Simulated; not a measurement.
# Re4Ge2P4, r2SCAN: a self-consistent calculation at fixed positions

Program: an electronic-structure code (development build), plane waves with its own PAW datasets. The cell is a known structure type with other elements put in, at an estimated volume. It was generated, and needn't be a real material.

## Input

Lengths are in Å, energies in eV and positions fractional. Keys for the starting density, mixing and convergence are left out.

```yaml
crystal:
  lattice:
    - [0.0, 0.0, 5.18172869]
    - [5.90722064, -3.12024373, 2.59086434]
    - [5.90722064, 3.12024373, -2.59086434]
  atoms:
    - { symbol: Re, position: [0.3364, 0.0147, 0.6875] }
    - { symbol: Re, position: [0.6636, 0.9853, 0.3125] }
    - { symbol: Re, position: [0.1636, 0.6875, 0.0147] }
    - { symbol: Re, position: [0.8364, 0.3125, 0.9853] }
    - { symbol: Ge, position: [0.25, 0.5, 0.5] }
    - { symbol: Ge, position: [0.75, 0.5, 0.5] }
    - { symbol: P, position: [0.348, 0.7393, 0.4353] }
    - { symbol: P, position: [0.652, 0.2607, 0.5647] }
    - { symbol: P, position: [0.152, 0.4353, 0.7393] }
    - { symbol: P, position: [0.848, 0.5647, 0.2607] }
kpoints:
  mp_grid: { grid: [5, 3, 3], shift: [0.0, 0.5, 0.5] }
magnetization:
  spin_polarized: false
scf:
  occupations: { method: fermi_dirac }
  lower_state_search: "off"
hamiltonian:
  pseudopotentials: { kind: paw }
  xc: r2scan
basis:
  ecutwfc: 500
```

## Result

- Free energy: -55129.2209 eV per cell, -5512.9221 eV per atom (its zero depends on the PAW datasets)
- Energy extrapolated to zero smearing: -55129.0027 eV per cell
- Valence electrons: 108
- k-points at the start of the run: 16
- Spin: not polarised

Electrons near each atom are the smooth valence density's integral over a sphere (radii in Å: Re 1.40, Ge 1.40, P 1.39). The spheres may overlap, only waves up to 11 Å⁻¹ are summed, and the values aren't ionic charges.

| Atom | Electrons |
|---|---|
| Re 1 | 13.03 |
| Re 2 | 13.03 |
| Re 3 | 13.03 |
| Re 4 | 13.03 |
| Ge 5 | 15.47 |
| Ge 6 | 15.47 |
| P 7 | 5.59 |
| P 8 | 5.59 |
| P 9 | 5.59 |
| P 10 | 5.59 |

Long-wave Fourier components of the smooth valence density, as its integral over the cell times exp(-iG·r), in electrons:

| h k l | d, Å | Re | Im |
|---|---|---|---|
| 0 1 1 | 5.907 | 17.0 | 0.00 |
| 0 0 1 | 5.518 | -16.7 | 0.00 |
| 0 1 0 | 5.518 | -16.7 | 0.00 |
| 0 1 2 | 3.330 | -37.9 | 0.00 |
| 0 2 1 | 3.330 | -37.9 | 0.00 |
| 1 2 0 | 3.304 | -23.2 | 0.00 |
| 1 0 -2 | 3.304 | 23.2 | 0.00 |
| 1 1 1 | 3.304 | 23.2 | 0.00 |
| 1 -1 -1 | 3.304 | -23.2 | 0.00 |
| 0 1 -1 | 3.120 | 1.83 | 0.00 |
| 0 2 2 | 2.954 | -10.9 | 0.00 |
| 0 0 2 | 2.759 | 21.7 | 0.00 |
| 0 2 0 | 2.759 | 21.7 | 0.00 |
| 1 2 -1 | 2.607 | -22.0 | 0.00 |

This state isn't known to be the ground state.
